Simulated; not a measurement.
# S4Al2Cd, r2SCAN: a self-consistent calculation at fixed positions

Program: an electronic-structure code (development build), plane waves with its own PAW datasets. The cell is a known structure type with other elements put in, at an estimated volume. It was generated, and needn't be a real material.

## Input

Lengths are in Å, energies in eV and positions fractional. Keys for the starting density, mixing and convergence are left out.

```yaml
crystal:
  lattice:
    - [0.0, 5.433367, 0.0]
    - [5.433367, 0.0, 0.0]
    - [2.716684, 2.716684, -5.048579]
  atoms:
    - { symbol: S, position: [0.405, 0.405, 0.73] }
    - { symbol: S, position: [0.595, 0.135, 0.27] }
    - { symbol: S, position: [0.865, 0.865, 0.73] }
    - { symbol: S, position: [0.135, 0.595, 0.27] }
    - { symbol: Al, position: [0.75, 0.25, 0.5] }
    - { symbol: Al, position: [0.5, 0.5, 0.0] }
    - { symbol: Cd, position: [0.0, 0.0, 0.0] }
kpoints:
  mp_grid: { grid: [4, 4, 4], shift: [0.0, 0.0, 0.5] }
magnetization:
  spin_polarized: false
scf:
  occupations: { method: fermi_dirac, width: 0.0921 }
  lower_state_search: "off"
hamiltonian:
  pseudopotentials: { kind: paw }
  xc: r2scan
basis:
  ecutwfc: 500
```

## Result

- Free energy: -12980.2793 eV per cell, -1854.3256 eV per atom (its zero depends on the PAW datasets)
- Energy extrapolated to zero smearing: -12980.2793 eV per cell
- Valence electrons: 50
- k-points at the start of the run: 12
- Spin: not polarised

Electrons near each atom are the smooth valence density's integral over a sphere (radii in Å: S 1.32, Al 1.40, Cd 1.40). The spheres may overlap, only waves up to 11 Å⁻¹ are summed, and the values aren't ionic charges.

| Atom | Electrons |
|---|---|
| S 1 | 5.52 |
| S 2 | 5.52 |
| S 3 | 5.52 |
| S 4 | 5.52 |
| Al 5 | 2.52 |
| Al 6 | 2.59 |
| Cd 7 | 18.84 |

Long-wave Fourier components of the smooth valence density, as its integral over the cell times exp(-iG·r), in electrons:

| h k l | d, Å | Re | Im |
|---|---|---|---|
| 0 0 1 | 5.049 | 14.7 | 0.00 |
| 0 1 0 | 4.785 | 13.8 | -1.40 |
| 0 1 1 | 4.785 | 13.8 | 1.40 |
| 1 0 0 | 4.785 | 13.8 | 1.40 |
| 1 0 1 | 4.785 | 13.8 | -1.40 |
| 1 1 1 | 3.842 | 15.5 | 0.00 |
| 1 -1 0 | 3.842 | 15.5 | 0.00 |
| 1 1 0 | 3.057 | 14.6 | 10.9 |
| 1 1 2 | 3.057 | 14.6 | -10.9 |
| 1 -1 1 | 3.057 | 14.6 | 10.9 |
| 1 -1 -1 | 3.057 | 14.6 | -10.9 |
| 0 1 2 | 2.861 | 13.7 | -0.21 |
| 0 1 -1 | 2.861 | 13.7 | 0.21 |
| 1 0 2 | 2.861 | 13.7 | 0.21 |

This state isn't known to be the ground state.
